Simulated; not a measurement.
# Si3Al4Sr6, PBE: a self-consistent calculation at fixed positions

Program: an electronic-structure code (development build), plane waves with its own PAW datasets. The cell is a crystal's, with a point defect. It was generated, and needn't be a real material.

## Input

Lengths are in Å, energies in eV and positions fractional. Keys for the starting density, mixing and convergence are left out.

```yaml
crystal:
  lattice:
    - [4.23283, 0.092815, 5.042445]
    - [3.975402, -0.055634, -4.825298]
    - [2.031074, 9.184036, -2.266577]
  atoms:
    - { symbol: Si, position: [0.541681, 0.117817, 0.759664] }
    - { symbol: Si, position: [0.986801, 0.640919, 0.709671] }
    - { symbol: Si, position: [0.987415, 0.403356, 0.267222] }
    - { symbol: Al, position: [0.76302, 0.305207, 0.853408] }
    - { symbol: Al, position: [0.291728, 0.835589, 0.854299] }
    - { symbol: Al, position: [0.805311, 0.220169, 0.137512] }
    - { symbol: Al, position: [0.236004, 0.723526, 0.114372] }
    - { symbol: Sr, position: [0.252718, 0.254137, 0.995733] }
    - { symbol: Sr, position: [0.730161, 0.736862, 0.975468] }
    - { symbol: Sr, position: [0.498697, 0.294557, 0.351365] }
    - { symbol: Sr, position: [0.977459, 0.791741, 0.356892] }
    - { symbol: Sr, position: [0.991569, 0.145191, 0.664495] }
    - { symbol: Sr, position: [0.495754, 0.676456, 0.660514] }
kpoints:
  mp_grid: { grid: [3, 3, 2], shift: [0.0, 0.5, 0.5] }
magnetization:
  spin_polarized: false
scf:
  occupations: { method: fermi_dirac }
  lower_state_search: "off"
hamiltonian:
  pseudopotentials: { kind: paw }
  xc: pbe
basis:
  ecutwfc: 420
```

## Result

- Free energy: -25322.3110 eV per cell, -1947.8701 eV per atom (its zero depends on the PAW datasets)
- Energy extrapolated to zero smearing: -25322.1898 eV per cell
- Valence electrons: 84
- k-points at the start of the run: 9
- Spin: not polarised

Electrons near each atom are the smooth valence density's integral over a sphere (radii in Å: Si 1.40, Al 1.40, Sr 1.40). The spheres may overlap, only waves up to 11 Å⁻¹ are summed, and the values aren't ionic charges.

| Atom | Electrons |
|---|---|
| Si 1 | 3.70 |
| Si 2 | 3.26 |
| Si 3 | 3.47 |
| Al 4 | 2.55 |
| Al 5 | 2.45 |
| Al 6 | 2.27 |
| Al 7 | 2.11 |
| Sr 8 | 8.08 |
| Sr 9 | 8.11 |
| Sr 10 | 8.00 |
| Sr 11 | 8.09 |
| Sr 12 | 8.12 |
| Sr 13 | 8.11 |

Long-wave Fourier components of the smooth valence density, as its integral over the cell times exp(-iG·r), in electrons:

| h k l | d, Å | Re | Im |
|---|---|---|---|
| 0 0 1 | 9.208 | 3.39 | 6.64 |
| 1 0 0 | 6.471 | 2.65 | 2.56 |
| 0 1 0 | 5.854 | -1.38 | -0.68 |
| 0 1 1 | 5.808 | -3.94 | 2.90 |
| 1 0 1 | 5.362 | -3.06 | -4.70 |
| 1 0 -1 | 5.230 | -0.98 | 2.34 |
| 1 -1 0 | 4.796 | 13.3 | -2.52 |
| 1 -1 -1 | 4.724 | 18.5 | 0.73 |
| 0 0 2 | 4.604 | -4.41 | 2.88 |
| 0 1 -1 | 4.372 | 2.66 | -4.42 |
| 0 1 2 | 4.316 | 0.42 | 1.22 |
| 1 1 1 | 4.009 | 1.30 | -2.13 |
| 1 1 0 | 3.995 | -2.49 | 1.56 |
| 1 -1 1 | 3.901 | -9.29 | 3.70 |

This state isn't known to be the ground state.
